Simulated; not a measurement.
# Si4Co4Tb2, PBE: a self-consistent calculation at fixed positions

Program: an electronic-structure code (development build), plane waves with its own PAW datasets. The cell matches entry 1521866 of the Crystallography Open Database, at 1.037 times its volume per atom.

## Input

Lengths are in Å, energies in eV and positions fractional. Keys for the starting density, mixing and convergence are left out.

```yaml
crystal:
  lattice:
    - [0.0, 0.0, 9.88426779]
    - [-3.94318117, 3.94318117, 0.0]
    - [1.97159059, 1.97159059, -4.94213389]
  atoms:
    - { symbol: Si, position: [0.38, 0.0, 0.0] }
    - { symbol: Si, position: [0.88, 0.5, 0.0] }
    - { symbol: Si, position: [0.12, 0.5, 0.0] }
    - { symbol: Si, position: [0.62, 0.0, 0.0] }
    - { symbol: Co, position: [0.0, 0.75, 0.5] }
    - { symbol: Co, position: [0.5, 0.25, 0.5] }
    - { symbol: Co, position: [0.0, 0.25, 0.5] }
    - { symbol: Co, position: [0.5, 0.75, 0.5] }
    - { symbol: Tb, position: [0.0, 0.0, 0.0] }
    - { symbol: Tb, position: [0.5, 0.5, 0.0] }
kpoints:
  mp_grid: { grid: [4, 3, 6], shift: [0.0, 0.5, 0.0] }
magnetization:
  spin_polarized: true
scf:
  occupations: { method: gaussian, width: 0.0255 }
hamiltonian:
  pseudopotentials: { kind: paw }
  xc: pbe
basis:
  ecutwfc: 420
```

## Result

- Free energy: -42942.9292 eV per cell, -4294.2929 eV per atom (its zero depends on the PAW datasets)
- Energy extrapolated to zero smearing: -42942.9278 eV per cell
- Valence electrons: 122
- k-points at the start of the run: 38 (the crystal's symmetry wasn't imposed)
- Spin: collinear
- Total spin moment of the cell: about 12.3 μB

Electrons near each atom are the smooth valence density's integral over a sphere (radii in Å: Si 1.40, Co 1.39, Tb 1.40). The spheres may overlap, only waves up to 11 Å⁻¹ are summed, and the values aren't ionic charges. The spin moments are the program's own, from other spheres that don't overlap.

| Atom | Electrons | Spin moment, μB |
|---|---|---|
| Si 1 | 3.74 | -0.01 |
| Si 2 | 3.74 | -0.01 |
| Si 3 | 3.74 | -0.01 |
| Si 4 | 3.74 | -0.01 |
| Co 5 | 16.88 | 0.11 |
| Co 6 | 16.88 | 0.11 |
| Co 7 | 16.88 | 0.11 |
| Co 8 | 16.88 | 0.11 |
| Tb 9 | 16.79 | 5.92 |
| Tb 10 | 16.78 | 5.93 |

Long-wave Fourier components of the smooth valence density, as its integral over the cell times exp(-iG·r), in electrons:

| h k l | d, Å | Re | Im |
|---|---|---|---|
| 2 0 -1 | 4.942 | -29.1 | 0.00 |
| 1 1 0 | 3.663 | 21.4 | 0.00 |
| 1 -1 0 | 3.663 | 21.4 | 0.00 |
| 1 1 -1 | 3.663 | 21.4 | 0.00 |
| 1 -1 -1 | 3.663 | 21.4 | 0.00 |
| 0 0 1 | 2.788 | -23.5 | 0.00 |
| 0 2 0 | 2.788 | -23.5 | 0.00 |
| 3 1 -1 | 2.528 | 21.3 | 0.00 |
| 3 -1 -1 | 2.528 | 21.3 | 0.00 |
| 3 1 -2 | 2.528 | 21.3 | 0.00 |
| 3 -1 -2 | 2.528 | 21.3 | 0.00 |
| 4 0 -2 | 2.471 | 62.0 | 0.00 |
| 2 0 0 | 2.428 | 63.4 | 0.00 |
| 2 0 -2 | 2.428 | 63.4 | 0.00 |

This state isn't known to be the ground state. An open f shell has many self-consistent states, and a run often ends in a higher one.
